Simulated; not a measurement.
# Nd2Pd2P2, PBE: a self-consistent calculation at fixed positions

Program: an electronic-structure code (development build), plane waves with its own PAW datasets. The cell is strained, with displaced atoms. It was generated, and needn't be a real material.

## Input

Lengths are in Å, energies in eV and positions fractional. Keys for the starting density, mixing and convergence are left out.

```yaml
crystal:
  lattice:
    - [2.169276, 3.827098, 0.099886]
    - [-2.121168, 3.799323, 0.11224]
    - [-0.02248, 0.222842, 7.693637]
  atoms:
    - { symbol: Nd, position: [0.01, 0.999059, 0.482968], spin: 3.0 }
    - { symbol: Nd, position: [0.983811, 0.005964, 0.011145], spin: -3.0 }
    - { symbol: Pd, position: [0.65895, 0.700338, 0.761267], spin: 1.0 }
    - { symbol: Pd, position: [0.356803, 0.349941, 0.244975], spin: -1.0 }
    - { symbol: P, position: [0.342573, 0.336256, 0.746093], spin: 0.0 }
    - { symbol: P, position: [0.683856, 0.64676, 0.247787], spin: 0.0 }
kpoints:
  mp_grid: { grid: [5, 5, 3], shift: [0.5, 0.0, 0.5] }
magnetization:
  spin_polarized: true
scf:
  occupations: { method: gaussian, width: 0.0107 }
hamiltonian:
  pseudopotentials: { kind: paw }
  xc: pbe
basis:
  ecutwfc: 420
```

## Result

- Free energy: -30126.0132 eV per cell, -5021.0022 eV per atom (its zero depends on the PAW datasets)
- Energy extrapolated to zero smearing: -30126.0132 eV per cell
- Valence electrons: 74
- k-points at the start of the run: 38
- Spin: collinear
- Total spin moment of the cell: about 0.0 μB

Electrons near each atom are the smooth valence density's integral over a sphere (radii in Å: Nd 1.40, Pd 1.40, P 1.39). The spheres may overlap, only waves up to 11 Å⁻¹ are summed, and the values aren't ionic charges. The spin moments are the program's own, from other spheres that don't overlap.

| Atom | Electrons | Spin moment, μB |
|---|---|---|
| Nd 1 | 11.50 | 3.17 |
| Nd 2 | 11.53 | -3.15 |
| Pd 3 | 17.39 | 0.00 |
| Pd 4 | 17.48 | 0.00 |
| P 5 | 4.57 | 0.00 |
| P 6 | 4.68 | 0.00 |

Long-wave Fourier components of the smooth valence density, as its integral over the cell times exp(-iG·r), in electrons:

| h k l | d, Å | Re | Im |
|---|---|---|---|
| 0 0 1 | 7.684 | 1.71 | -2.16 |
| 0 0 2 | 3.842 | -15.9 | 1.48 |
| 1 1 0 | 3.808 | 2.02 | 2.74 |
| 1 0 0 | 3.759 | -1.73 | 1.35 |
| 0 1 0 | 3.717 | 1.46 | 1.54 |
| 1 1 1 | 3.492 | 17.5 | -5.45 |
| 1 0 1 | 3.407 | -17.4 | 1.14 |
| 0 1 1 | 3.391 | -19.1 | 2.75 |
| 1 0 -1 | 3.347 | 15.8 | 2.35 |
| 1 1 -1 | 3.338 | -18.5 | 6.32 |
| 0 1 -1 | 3.304 | 18.0 | -2.16 |
| 1 1 2 | 2.785 | 24.9 | -2.44 |
| 1 0 2 | 2.718 | 23.3 | -0.37 |
| 0 1 2 | 2.717 | 20.3 | -1.14 |

This state isn't known to be the ground state. An open f shell has many self-consistent states, and a run often ends in a higher one.
